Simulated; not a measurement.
# Ba2Pd2Na2Be6, a composed functional: a self-consistent calculation at fixed positions

Program: an electronic-structure code (development build), plane waves with its own PAW datasets. The cell is disordered. It was generated, and needn't be a real material.

## Input

Lengths are in Å, energies in eV and positions fractional. Keys for the starting density, mixing and convergence are left out.

```yaml
crystal:
  lattice:
    - [5.795237, 0.401524, -1.176864]
    - [-1.705453, 4.896653, -0.390104]
    - [-0.129781, -1.622162, 7.832733]
  atoms:
    - { symbol: Ba, position: [0.936504, 0.389446, 0.516538] }
    - { symbol: Ba, position: [0.990917, 0.465796, 0.116281] }
    - { symbol: Pd, position: [0.451239, 0.162242, 0.996439] }
    - { symbol: Pd, position: [0.476178, 0.608624, 0.736451] }
    - { symbol: Na, position: [0.337306, 0.025345, 0.622709] }
    - { symbol: Na, position: [0.968586, 0.858614, 0.875056] }
    - { symbol: Be, position: [0.378244, 0.708918, 0.007612] }
    - { symbol: Be, position: [0.585122, 0.606651, 0.211746] }
    - { symbol: Be, position: [0.160082, 0.303374, 0.826938] }
    - { symbol: Be, position: [0.430745, 0.895154, 0.330566] }
    - { symbol: Be, position: [0.768937, 0.832186, 0.482896] }
    - { symbol: Be, position: [0.059448, 0.033157, 0.240692] }
kpoints:
  mp_grid: { grid: [4, 4, 3], shift: [0.0, 0.5, 0.5] }
magnetization:
  spin_polarized: false
scf:
  occupations: { method: fermi_dirac, width: 0.0519 }
  lower_state_search: "off"
hamiltonian:
  pseudopotentials: { kind: paw }
  xc: { exchange: { b88: 0.9, pbe: 0.1 }, correlation: pbe }
basis:
  ecutwfc: 420
```

## Result

- Free energy: -29446.2474 eV per cell, -2453.8540 eV per atom (its zero depends on the PAW datasets)
- Energy extrapolated to zero smearing: -29446.2233 eV per cell
- Valence electrons: 86
- k-points at the start of the run: 24
- Spin: not polarised

Electrons near each atom are the smooth valence density's integral over a sphere (radii in Å: Ba 1.40, Pd 1.40, Na 1.40, Be 1.31). The spheres may overlap, only waves up to 11 Å⁻¹ are summed, and the values aren't ionic charges.

| Atom | Electrons |
|---|---|
| Ba 1 | 7.54 |
| Ba 2 | 7.60 |
| Pd 3 | 17.31 |
| Pd 4 | 17.23 |
| Na 5 | 8.54 |
| Na 6 | 8.55 |
| Be 7 | 2.05 |
| Be 8 | 1.99 |
| Be 9 | 1.93 |
| Be 10 | 1.74 |
| Be 11 | 1.72 |
| Be 12 | 1.55 |

Long-wave Fourier components of the smooth valence density, as its integral over the cell times exp(-iG·r), in electrons:

| h k l | d, Å | Re | Im |
|---|---|---|---|
| 0 0 1 | 7.356 | 13.6 | 20.7 |
| 1 0 0 | 5.475 | -14.8 | -10.4 |
| 1 0 -1 | 5.224 | -13.4 | 11.9 |
| 0 1 -1 | 4.784 | 15.8 | -5.50 |
| 0 1 0 | 4.760 | -1.03 | -1.40 |
| 1 -1 0 | 4.343 | 0.49 | -9.98 |
| 1 0 1 | 3.863 | 0.79 | -15.1 |
| 1 -1 1 | 3.841 | 0.57 | 0.65 |
| 0 0 2 | 3.678 | 4.51 | -6.23 |
| 1 -1 -1 | 3.646 | 4.24 | -25.2 |
| 1 0 -2 | 3.606 | 10.5 | -6.74 |
| 0 1 -2 | 3.531 | 19.0 | -25.9 |
| 0 1 1 | 3.502 | -4.98 | -5.77 |
| 1 1 -1 | 3.404 | -8.57 | 7.97 |

This state isn't known to be the ground state.
